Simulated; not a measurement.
# N4P3, PBE: a self-consistent calculation at fixed positions

Program: an electronic-structure code (development build), plane waves with its own PAW datasets. The cell is a crystal's, with a point defect. It was generated, and needn't be a real material.

## Input

Lengths are in Å, energies in eV and positions fractional. Keys for the starting density, mixing and convergence are left out.

```yaml
crystal:
  lattice:
    - [0.007475, 2.590648, -0.024693]
    - [-0.014821, -0.041582, 4.345946]
    - [6.351625, 1.334527, -2.206997]
  atoms:
    - { symbol: "N", position: [0.110026, 0.964024, 0.789374] }
    - { symbol: "N", position: [0.900459, 0.181785, 0.217715] }
    - { symbol: "N", position: [0.490056, 0.502822, 0.98581] }
    - { symbol: P, position: [0.69483, 0.789661, 0.643396] }
    - { symbol: P, position: [0.32356, 0.142168, 0.365405] }
    - { symbol: P, position: [0.010825, 0.313307, 0.997562] }
    - { symbol: "N", position: [0.208786, 0.489318, 0.544454] }
kpoints:
  mp_grid: { grid: [7, 5, 3], shift: [0.5, 0.5, 0.5] }
magnetization:
  spin_polarized: false
scf:
  occupations: { method: fermi_dirac }
  lower_state_search: "off"
hamiltonian:
  pseudopotentials: { kind: paw }
  xc: pbe
basis:
  ecutwfc: 420
```

## Result

- Free energy: -3801.5752 eV per cell, -543.0822 eV per atom (its zero depends on the PAW datasets)
- Energy extrapolated to zero smearing: -3801.5635 eV per cell
- Valence electrons: 35
- k-points at the start of the run: 53
- Spin: not polarised

Electrons near each atom are the smooth valence density's integral over a sphere (radii in Å: N 1.02, P 1.39). The spheres may overlap, only waves up to 11 Å⁻¹ are summed, and the values aren't ionic charges.

| Atom | Electrons |
|---|---|
| N 1 | 5.56 |
| N 2 | 5.45 |
| N 3 | 5.50 |
| P 4 | 6.91 |
| P 5 | 6.86 |
| P 6 | 7.92 |
| N 7 | 5.41 |

Long-wave Fourier components of the smooth valence density, as its integral over the cell times exp(-iG·r), in electrons:

| h k l | d, Å | Re | Im |
|---|---|---|---|
| 0 0 1 | 6.340 | 1.01 | 1.79 |
| 0 1 -1 | 4.119 | 6.41 | -2.77 |
| 0 1 0 | 4.102 | -1.13 | -4.83 |
| 0 0 2 | 3.170 | 1.45 | -0.81 |
| 0 1 -2 | 3.040 | -12.6 | -2.45 |
| 0 1 1 | 3.020 | -6.61 | -1.77 |
| 1 0 1 | 2.541 | 1.77 | 2.37 |
| 1 0 0 | 2.535 | 2.69 | -3.38 |
| 1 -1 1 | 2.244 | 5.65 | 0.93 |
| 1 0 2 | 2.214 | -3.59 | -3.03 |
| 1 1 0 | 2.207 | 4.68 | -0.53 |
| 1 0 -1 | 2.203 | -4.10 | 2.09 |
| 0 1 -3 | 2.197 | -4.82 | 4.21 |
| 0 1 2 | 2.184 | -8.09 | 2.83 |

This state isn't known to be the ground state.
